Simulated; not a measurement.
# Ir7Mn21N7, revPBE: a self-consistent calculation at fixed positions

Program: an electronic-structure code (development build), plane waves with its own PAW datasets. The cell is a slab in vacuum. It was generated, and needn't be a real material.

## Input

Lengths are in Å, energies in eV and positions fractional. Keys for the starting density, mixing and convergence are left out.

```yaml
crystal:
  lattice:
    - [5.71155, 0.0, 0.0]
    - [0.006967, 3.985774, 0.0]
    - [0.0, 0.0, 30.731057]
  atoms:
    - { symbol: Ir, position: [0.130164, 0.931489, 0.026721] }
    - { symbol: Ir, position: [0.614719, 0.008139, 0.113292] }
    - { symbol: Ir, position: [0.12082, 0.020765, 0.211504] }
    - { symbol: Ir, position: [0.628168, 0.00449, 0.303805] }
    - { symbol: Ir, position: [0.123591, 0.028958, 0.393792] }
    - { symbol: Ir, position: [0.597031, 0.024277, 0.487027] }
    - { symbol: Ir, position: [0.100422, 0.051717, 0.57844] }
    - { symbol: Mn, position: [0.602206, 0.011167, 0.022004] }
    - { symbol: Mn, position: [0.14531, 0.029233, 0.117241] }
    - { symbol: Mn, position: [0.602985, 0.02003, 0.211391] }
    - { symbol: Mn, position: [0.135799, 0.993934, 0.303105] }
    - { symbol: Mn, position: [0.62362, 0.056298, 0.394029] }
    - { symbol: Mn, position: [0.116226, 0.031759, 0.484355] }
    - { symbol: Mn, position: [0.621946, 0.071507, 0.577435] }
    - { symbol: Mn, position: [0.860402, 0.525597, 0.068124] }
    - { symbol: Mn, position: [0.374109, 0.483229, 0.161656] }
    - { symbol: Mn, position: [0.870341, 0.521189, 0.253917] }
    - { symbol: Mn, position: [0.371937, 0.5323, 0.346296] }
    - { symbol: Mn, position: [0.847378, 0.51788, 0.445561] }
    - { symbol: Mn, position: [0.371726, 0.570453, 0.533603] }
    - { symbol: Mn, position: [0.84637, 0.539735, 0.626581] }
    - { symbol: Mn, position: [0.364943, 0.526499, 0.071271] }
    - { symbol: Mn, position: [0.873134, 0.477567, 0.160528] }
    - { symbol: Mn, position: [0.366218, 0.547062, 0.258004] }
    - { symbol: Mn, position: [0.865205, 0.521949, 0.347107] }
    - { symbol: Mn, position: [0.353932, 0.495348, 0.440342] }
    - { symbol: Mn, position: [0.85403, 0.522474, 0.529458] }
    - { symbol: Mn, position: [0.329786, 0.546892, 0.625963] }
    - { symbol: "N", position: [0.631898, 0.495007, 0.024938] }
    - { symbol: "N", position: [0.137678, 0.537649, 0.112885] }
    - { symbol: "N", position: [0.634158, 0.48741, 0.208089] }
    - { symbol: "N", position: [0.10643, 0.511158, 0.304248] }
    - { symbol: "N", position: [0.60967, 0.507813, 0.391354] }
    - { symbol: "N", position: [0.103833, 0.564535, 0.485001] }
    - { symbol: "N", position: [0.607995, 0.545874, 0.579726] }
kpoints:
  mp_grid: { grid: [3, 5, 1], shift: [0.0, 0.5, 0.0] }
magnetization:
  spin_polarized: false
scf:
  occupations: { method: fermi_dirac, width: 0.0306 }
  lower_state_search: "off"
hamiltonian:
  pseudopotentials: { kind: paw }
  xc: revpbe
basis:
  ecutwfc: 420
```

## Result

- Free energy: -168239.1868 eV per cell, -4806.8339 eV per atom (its zero depends on the PAW datasets)
- Energy extrapolated to zero smearing: -168239.0724 eV per cell
- Valence electrons: 469
- k-points at the start of the run: 8
- Spin: not polarised

Electrons near each atom are the smooth valence density's integral over a sphere (radii in Å: Ir 1.40, Mn 1.40, N 1.02). The spheres may overlap, only waves up to 11 Å⁻¹ are summed, and the values aren't ionic charges.

| Atom | Electrons |
|---|---|
| Ir 1 | 15.67 |
| Ir 2 | 15.73 |
| Ir 3 | 15.72 |
| Ir 4 | 15.76 |
| Ir 5 | 15.72 |
| Ir 6 | 15.78 |
| Ir 7 | 15.65 |
| Mn 8 | 14.51 |
| Mn 9 | 14.76 |
| Mn 10 | 14.75 |
| Mn 11 | 14.79 |
| Mn 12 | 14.89 |
| Mn 13 | 14.83 |
| Mn 14 | 14.74 |
| Mn 15 | 14.80 |
| Mn 16 | 14.64 |
| Mn 17 | 14.70 |
| Mn 18 | 14.85 |
| Mn 19 | 14.74 |
| Mn 20 | 14.66 |
| Mn 21 | 14.23 |
| Mn 22 | 15.01 |
| Mn 23 | 14.55 |
| Mn 24 | 14.57 |
| Mn 25 | 14.85 |
| Mn 26 | 14.67 |
| Mn 27 | 14.70 |
| Mn 28 | 14.10 |
| N 29 | 4.83 |
| N 30 | 5.05 |
| N 31 | 5.00 |
| N 32 | 5.04 |
| N 33 | 5.04 |
| N 34 | 5.06 |
| N 35 | 4.98 |

Long-wave Fourier components of the smooth valence density, as its integral over the cell times exp(-iG·r), in electrons:

| h k l | d, Å | Re | Im |
|---|---|---|---|
| 0 0 1 | 30.731 | -90.7 | -185 |
| 0 0 2 | 15.366 | 58.3 | -70.6 |
| 0 0 3 | 10.244 | -11.4 | -5.08 |
| 0 0 4 | 7.683 | -10.7 | -57.0 |
| 0 0 5 | 6.146 | 15.9 | -22.3 |
| 1 0 0 | 5.712 | -7.78 | -1.46 |
| 1 0 1 | 5.615 | -7.40 | -0.22 |
| 1 0 -1 | 5.615 | 1.75 | -6.04 |
| 1 0 2 | 5.354 | -4.84 | 4.23 |
| 1 0 -2 | 5.354 | -2.80 | 1.93 |
| 0 0 6 | 5.122 | -9.55 | -3.26 |
| 1 0 3 | 4.989 | -7.25 | 2.79 |
| 1 0 -3 | 4.989 | 2.58 | 1.05 |
| 1 0 4 | 4.584 | -1.20 | 3.83 |

This state isn't known to be the ground state.
